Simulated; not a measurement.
# Au4B4Cl2, a composed functional: a self-consistent calculation at fixed positions

Program: an electronic-structure code (development build), plane waves with its own PAW datasets. The cell is a known structure type with other elements put in, at an estimated volume, with no exact symmetry. It was generated, and needn't be a real material.

## Input

Lengths are in Å, energies in eV and positions fractional. Keys for the starting density, mixing and convergence are left out.

```yaml
crystal:
  lattice:
    - [0.07207176, 4.97818128, 3.05998876]
    - [0.00476934, -4.96873188, 3.04479492]
    - [5.63596904, 0.03469475, -2.98002596]
  atoms:
    - { symbol: Au, position: [0.734198, 0.491907, 0.976148] }
    - { symbol: Au, position: [0.994027, 0.775155, 0.531536] }
    - { symbol: Au, position: [0.266833, 0.513215, 0.013261] }
    - { symbol: Au, position: [0.000551, 0.316566, 0.526857] }
    - { symbol: B, position: [0.711602, 0.793777, 0.253043] }
    - { symbol: B, position: [0.065949, 0.505504, 0.265247] }
    - { symbol: B, position: [0.281412, 0.205305, 0.733566] }
    - { symbol: B, position: [0.922889, 0.544742, 0.771238] }
    - { symbol: Cl, position: [0.357682, 0.164894, 0.259959] }
    - { symbol: Cl, position: [0.631084, 0.851249, 0.727944] }
kpoints:
  mp_grid: { grid: [4, 4, 3], shift: [0.5, 0.0, 0.0] }
magnetization:
  spin_polarized: false
scf:
  occupations: { method: fermi_dirac, width: 0.0495 }
  lower_state_search: "off"
hamiltonian:
  pseudopotentials: { kind: paw }
  xc:
    exchange: { pbe: { weight: 1.0, kappa: 0.454, mu: 0.1674 } }
    correlation: lda
basis:
  ecutwfc: 420
```

## Result

- Free energy: -55367.8856 eV per cell, -5536.7886 eV per atom (its zero depends on the PAW datasets)
- Energy extrapolated to zero smearing: -55367.8679 eV per cell
- Valence electrons: 102
- k-points at the start of the run: 24
- Spin: not polarised

Electrons near each atom are the smooth valence density's integral over a sphere (radii in Å: Au 1.40, B 1.15, Cl 1.28). The spheres may overlap, only waves up to 11 Å⁻¹ are summed, and the values aren't ionic charges.

| Atom | Electrons |
|---|---|
| Au 1 | 18.20 |
| Au 2 | 18.10 |
| Au 3 | 18.04 |
| Au 4 | 18.05 |
| B 5 | 2.52 |
| B 6 | 2.57 |
| B 7 | 2.68 |
| B 8 | 3.08 |
| Cl 9 | 6.13 |
| Cl 10 | 6.15 |

Long-wave Fourier components of the smooth valence density, as its integral over the cell times exp(-iG·r), in electrons:

| h k l | d, Å | Re | Im |
|---|---|---|---|
| 0 0 1 | 5.673 | -1.04 | 6.97 |
| 1 -1 0 | 4.973 | 0.98 | -1.35 |
| 1 0 0 | 4.786 | 23.4 | 0.34 |
| 0 1 0 | 4.750 | -31.4 | 1.95 |
| 0 1 -1 | 4.698 | -21.5 | 0.51 |
| 1 0 -1 | 4.683 | -22.8 | -5.79 |
| 1 -1 1 | 3.765 | 1.86 | -0.27 |
| 1 -1 -1 | 3.715 | 4.89 | 1.16 |
| 1 0 1 | 3.103 | -32.4 | 3.74 |
| 0 1 1 | 3.079 | -25.3 | -1.37 |
| 1 1 -1 | 3.052 | 3.97 | -0.38 |
| 0 1 -2 | 3.037 | -29.7 | 2.57 |
| 1 0 -2 | 3.019 | 27.0 | 7.76 |
| 2 -1 0 | 2.841 | 11.5 | -1.58 |

This state isn't known to be the ground state.
